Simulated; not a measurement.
# Cu3CdYb, r2SCAN: a self-consistent calculation at fixed positions

Program: an electronic-structure code (development build), plane waves with its own PAW datasets. The cell is a crystal's, with a point defect. It was generated, and needn't be a real material.

## Input

Lengths are in Å, energies in eV and positions fractional. Keys for the starting density, mixing and convergence are left out.

```yaml
crystal:
  lattice:
    - [-0.202787, 3.366476, 3.466]
    - [3.560567, -0.249511, 3.512724]
    - [3.513462, 3.366096, -0.202406]
  atoms:
    - { symbol: Cu, position: [0.943081, 0.379446, 0.331885] }
    - { symbol: Cu, position: [0.419388, 0.321035, 0.853908] }
    - { symbol: Cu, position: [0.365168, 0.881314, 0.411184] }
    - { symbol: Cd, position: [0.976178, 0.008409, 0.997142] }
    - { symbol: Yb, position: [0.824094, 0.725895, 0.747568] }
kpoints:
  mp_grid: { grid: [4, 4, 4], shift: [0.5, 0.0, 0.5] }
magnetization:
  spin_polarized: false
scf:
  occupations: { method: fermi_dirac, width: 0.054 }
  lower_state_search: standard
hamiltonian:
  pseudopotentials: { kind: paw }
  xc: r2scan
basis:
  ecutwfc: 500
```

## Result

- Free energy: -41967.1944 eV per cell, -8393.4389 eV per atom (its zero depends on the PAW datasets)
- Energy extrapolated to zero smearing: -41967.1705 eV per cell
- Valence electrons: 101
- k-points at the start of the run: 32
- Spin: not polarised

Electrons near each atom are the smooth valence density's integral over a sphere (radii in Å: Cu 1.40, Cd 1.40, Yb 1.40). The spheres may overlap, only waves up to 11 Å⁻¹ are summed, and the values aren't ionic charges.

| Atom | Electrons |
|---|---|
| Cu 1 | 18.52 |
| Cu 2 | 18.54 |
| Cu 3 | 18.53 |
| Cd 4 | 18.86 |
| Yb 5 | 22.18 |

Long-wave Fourier components of the smooth valence density, as its integral over the cell times exp(-iG·r), in electrons:

| h k l | d, Å | Re | Im |
|---|---|---|---|
| 0 1 0 | 4.257 | 6.20 | 3.27 |
| 0 0 1 | 4.178 | 3.69 | 9.57 |
| 1 0 0 | 4.174 | 14.7 | 5.03 |
| 1 1 1 | 3.871 | -21.3 | 19.7 |
| 0 1 1 | 3.629 | -3.64 | -17.4 |
| 1 1 0 | 3.581 | -9.72 | -7.01 |
| 1 0 1 | 3.478 | -3.57 | -5.10 |
| 1 0 -1 | 2.611 | 15.6 | 12.7 |
| 1 -1 0 | 2.607 | 9.22 | -10.2 |
| 0 1 -1 | 2.591 | 13.2 | -8.14 |
| 1 2 1 | 2.491 | 37.4 | 5.71 |
| 1 1 2 | 2.425 | 37.2 | -11.0 |
| 2 1 1 | 2.409 | 36.1 | -2.33 |
| 1 -1 -1 | 2.236 | 15.3 | -38.8 |

This state isn't known to be the ground state.
